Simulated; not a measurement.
# PbF6Co, r2SCAN +U: a self-consistent calculation at fixed positions

Program: an electronic-structure code (development build), plane waves with its own PAW datasets. The cell is a known structure type with other elements put in, then strained and with its atoms displaced. It was generated, and needn't be a real material.

## Input

Lengths are in Å, energies in eV and positions fractional. Keys for the starting density, mixing and convergence are left out.

```yaml
crystal:
  lattice:
    - [2.600465, 4.516086, -0.003447]
    - [-2.625505, 4.530543, 0.006298]
    - [-0.000475, -3.014049, 4.722969]
  atoms:
    - { symbol: Pb, position: [0.493369, 0.409085, 0.488797] }
    - { symbol: F, position: [0.235757, 0.569391, 0.768571] }
    - { symbol: F, position: [0.931957, 0.229037, 0.778037] }
    - { symbol: F, position: [0.596021, 0.928502, 0.750674] }
    - { symbol: F, position: [0.748478, 0.347654, 0.201] }
    - { symbol: F, position: [0.019107, 0.748097, 0.215601] }
    - { symbol: F, position: [0.403127, 0.075199, 0.259741] }
    - { symbol: Co, position: [0.00566, 0.0176, 0.004244] }
kpoints:
  mp_grid: { grid: [4, 4, 4], shift: [0.0, 0.0, 0.5] }
magnetization:
  spin_polarized: true
scf:
  occupations: { method: fermi_dirac }
hamiltonian:
  pseudopotentials: { kind: paw }
  xc: r2scan
  hubbard:
    projectors: all-electron-ortho-atomic
    sites: [{ species: Co, l: d, u: 3.09, j: 0.87 }]
basis:
  ecutwfc: 500
```

## Result

- Free energy: -21907.5269 eV per cell, -2738.4409 eV per atom (its zero depends on the PAW datasets)
- Energy extrapolated to zero smearing: -21907.5153 eV per cell
- Valence electrons: 73
- k-points at the start of the run: 32
- Spin: collinear
- Total spin moment of the cell: about 3.0 μB

Electrons near each atom are the smooth valence density's integral over a sphere (radii in Å: Pb 1.40, F 0.96, Co 1.39). The spheres may overlap, only waves up to 11 Å⁻¹ are summed, and the values aren't ionic charges. The spin moments are the program's own, from other spheres that don't overlap.

| Atom | Electrons | Spin moment, μB |
|---|---|---|
| Pb 1 | 12.27 | 0.00 |
| F 2 | 6.68 | 0.02 |
| F 3 | 6.75 | 0.05 |
| F 4 | 6.64 | 0.03 |
| F 5 | 6.73 | 0.04 |
| F 6 | 6.63 | 0.03 |
| F 7 | 6.91 | 0.02 |
| Co 8 | 16.83 | 2.54 |

Eigenvalues of the Hubbard occupation matrices (spin up; spin down):

- Co 8 3d: 0.96 0.97 1.00 1.00 1.00; 0.04 0.09 0.12 0.92 0.97

Long-wave Fourier components of the smooth valence density, as its integral over the cell times exp(-iG·r), in electrons:

| h k l | d, Å | Re | Im |
|---|---|---|---|
| 0 0 1 | 4.724 | 9.18 | -0.71 |
| 0 1 0 | 4.325 | 8.54 | -9.20 |
| 1 1 -1 | 4.308 | 8.35 | -6.23 |
| 1 0 0 | 4.298 | 6.64 | 1.02 |
| 0 1 -1 | 3.814 | 20.2 | 3.44 |
| 1 1 0 | 3.814 | 19.6 | 6.42 |
| 1 0 -1 | 3.812 | 23.3 | 1.30 |
| 0 1 1 | 2.797 | 15.0 | 0.74 |
| 1 1 -2 | 2.788 | 19.0 | 1.02 |
| 1 0 1 | 2.783 | 22.4 | 1.54 |
| 1 2 -1 | 2.618 | 2.07 | -0.36 |
| 1 -1 0 | 2.613 | 3.41 | -1.20 |
| 2 1 -1 | 2.606 | -0.74 | -1.90 |
| 1 0 -2 | 2.404 | 1.04 | 1.05 |

This state isn't known to be the ground state.
